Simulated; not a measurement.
# In4Ca2P4, r2SCAN: a self-consistent calculation at fixed positions

Program: an electronic-structure code (development build), plane waves with its own PAW datasets. The cell is a crystal's, with a point defect. It was generated, and needn't be a real material. It carries a charge of -2 e.

## Input

Lengths are in Å, energies in eV and positions fractional. Keys for the starting density, mixing and convergence are left out.

```yaml
crystal:
  lattice:
    - [1.959998, 3.456063, -0.018785]
    - [-1.984822, 3.470395, -0.016907]
    - [-0.008127, -0.089191, 17.143416]
  atoms:
    - { symbol: In, position: [0.992661, 0.981897, 0.499036] }
    - { symbol: Ca, position: [0.992523, 0.019848, 0.002434] }
    - { symbol: In, position: [0.643901, 0.677672, 0.328377] }
    - { symbol: In, position: [0.317589, 0.352674, 0.826579] }
    - { symbol: Ca, position: [0.668325, 0.677581, 0.171199] }
    - { symbol: In, position: [0.324388, 0.352457, 0.670784] }
    - { symbol: P, position: [0.333439, 0.333042, 0.400076] }
    - { symbol: P, position: [0.681758, 0.669413, 0.896215] }
    - { symbol: P, position: [0.314526, 0.337312, 0.101465] }
    - { symbol: P, position: [0.653074, 0.672347, 0.601599] }
kpoints:
  mp_grid: { grid: [5, 5, 1], shift: [0.0, 0.5, 0.0] }
magnetization:
  spin_polarized: false
scf:
  occupations: { method: fermi_dirac, width: 0.0946 }
  lower_state_search: "off"
hamiltonian:
  pseudopotentials: { kind: paw }
  xc: r2scan
total_charge: -2
basis:
  ecutwfc: 500
```

## Result

- Free energy: -29113.7738 eV per cell, -2911.3774 eV per atom (its zero depends on the PAW datasets)
- Energy extrapolated to zero smearing: -29113.7424 eV per cell
- Valence electrons: 94
- k-points at the start of the run: 13
- Spin: not polarised

Electrons near each atom are the smooth valence density's integral over a sphere (radii in Å: In 1.40, Ca 1.40, P 1.39). The spheres may overlap, only waves up to 11 Å⁻¹ are summed, and the values aren't ionic charges.

| Atom | Electrons |
|---|---|
| In 1 | 11.49 |
| Ca 2 | 8.59 |
| In 3 | 11.71 |
| In 4 | 11.67 |
| Ca 5 | 8.83 |
| In 6 | 11.68 |
| P 7 | 4.68 |
| P 8 | 4.74 |
| P 9 | 4.85 |
| P 10 | 4.67 |

Long-wave Fourier components of the smooth valence density, as the integral over the cell of the density times exp(-iG·r), in electrons:

| h k l | d, Å | Re | Im |
|---|---|---|---|
| 0 0 1 | 17.143 | -4.61 | 2.50 |
| 0 0 2 | 8.571 | 1.23 | 1.92 |
| 0 0 3 | 5.714 | -0.20 | -1.35 |
| 0 0 4 | 4.286 | -7.48 | -3.01 |
| 1 1 0 | 3.463 | -5.80 | 3.06 |
| 0 1 0 | 3.438 | -6.92 | -0.06 |
| 0 0 5 | 3.429 | -3.48 | -2.48 |
| 1 0 0 | 3.417 | -5.50 | -2.59 |
| 1 1 -1 | 3.401 | 16.9 | -0.16 |
| 1 1 1 | 3.388 | -22.1 | -1.37 |
| 0 1 -1 | 3.374 | -20.2 | 0.73 |
| 0 1 1 | 3.369 | 16.6 | -5.73 |
| 1 0 -1 | 3.355 | -19.3 | -1.16 |
| 1 0 1 | 3.347 | 18.3 | 0.08 |

This state isn't known to be the ground state.
